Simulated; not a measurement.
# Cr2Fe2O6, a composed functional: a self-consistent calculation at fixed positions

Program: an electronic-structure code (development build), plane waves with its own PAW datasets. The cell is strained, with displaced atoms. It was generated, and needn't be a real material.

## Input

Lengths are in Å, energies in eV and positions fractional. Keys for the starting density, mixing and convergence are left out.

```yaml
crystal:
  lattice:
    - [2.602356, 4.476647, -0.008628]
    - [-2.594477, 4.472098, -0.000548]
    - [-2.60451, 1.484323, 4.755416]
  atoms:
    - { symbol: Cr, position: [0.379946, 0.299775, 0.045705] }
    - { symbol: Cr, position: [0.620103, 0.747563, 0.907649] }
    - { symbol: Fe, position: [0.144237, 0.728395, 0.449816] }
    - { symbol: Fe, position: [0.869005, 0.281386, 0.557289] }
    - { symbol: O, position: [0.585072, 0.179705, 0.727386] }
    - { symbol: O, position: [0.2922, 0.749388, 0.766354] }
    - { symbol: O, position: [0.952911, 0.514364, 0.742142] }
    - { symbol: O, position: [0.414038, 0.840551, 0.217467] }
    - { symbol: O, position: [0.68032, 0.176321, 0.257703] }
    - { symbol: O, position: [0.070983, 0.511613, 0.233077] }
kpoints:
  mp_grid: { grid: [4, 5, 4], shift: [0.5, 0.0, 0.0] }
magnetization:
  spin_polarized: false
scf:
  occupations: { method: fermi_dirac }
  lower_state_search: "off"
hamiltonian:
  pseudopotentials: { kind: paw }
  xc:
    exchange: { pbe: { weight: 1.0, kappa: 1.182, mu: 0.1327 } }
    correlation: { pbe: { weight: 1.0, beta: 0.0361 } }
basis:
  ecutwfc: 420
```

## Result

- Free energy: -18997.8875 eV per cell, -1899.7887 eV per atom (its zero depends on the PAW datasets)
- Energy extrapolated to zero smearing: -18997.6460 eV per cell
- Valence electrons: 96
- k-points at the start of the run: 40
- Spin: not polarised

Electrons near each atom are the smooth valence density's integral over a sphere (radii in Å: Cr 1.40, Fe 1.40, O 0.95). The spheres may overlap, only waves up to 11 Å⁻¹ are summed, and the values aren't ionic charges.

| Atom | Electrons |
|---|---|
| Cr 1 | 14.80 |
| Cr 2 | 13.72 |
| Fe 3 | 15.72 |
| Fe 4 | 15.51 |
| O 5 | 5.61 |
| O 6 | 5.69 |
| O 7 | 5.57 |
| O 8 | 5.56 |
| O 9 | 5.74 |
| O 10 | 5.52 |

Long-wave Fourier components of the smooth valence density, as its integral over the cell times exp(-iG·r), in electrons:

| h k l | d, Å | Re | Im |
|---|---|---|---|
| 0 0 1 | 4.753 | -4.16 | 3.65 |
| 0 1 1 | 4.285 | -0.76 | -1.18 |
| 1 0 0 | 4.285 | -1.78 | -1.83 |
| 1 1 0 | 4.272 | 3.63 | 4.78 |
| 1 0 -1 | 3.810 | -17.5 | -1.64 |
| 0 1 0 | 3.797 | -10.5 | 1.75 |
| 1 1 1 | 3.786 | -13.2 | 0.91 |
| 0 1 2 | 2.794 | -28.5 | -1.51 |
| 1 1 -1 | 2.791 | -32.0 | 2.39 |
| 1 0 1 | 2.788 | -34.8 | -1.94 |
| 1 -1 -1 | 2.598 | 30.1 | 0.95 |
| 2 1 0 | 2.589 | 20.9 | -5.76 |
| 1 2 1 | 2.585 | 26.1 | -7.27 |
| 1 0 -2 | 2.412 | 3.17 | -0.43 |

This state isn't known to be the ground state.
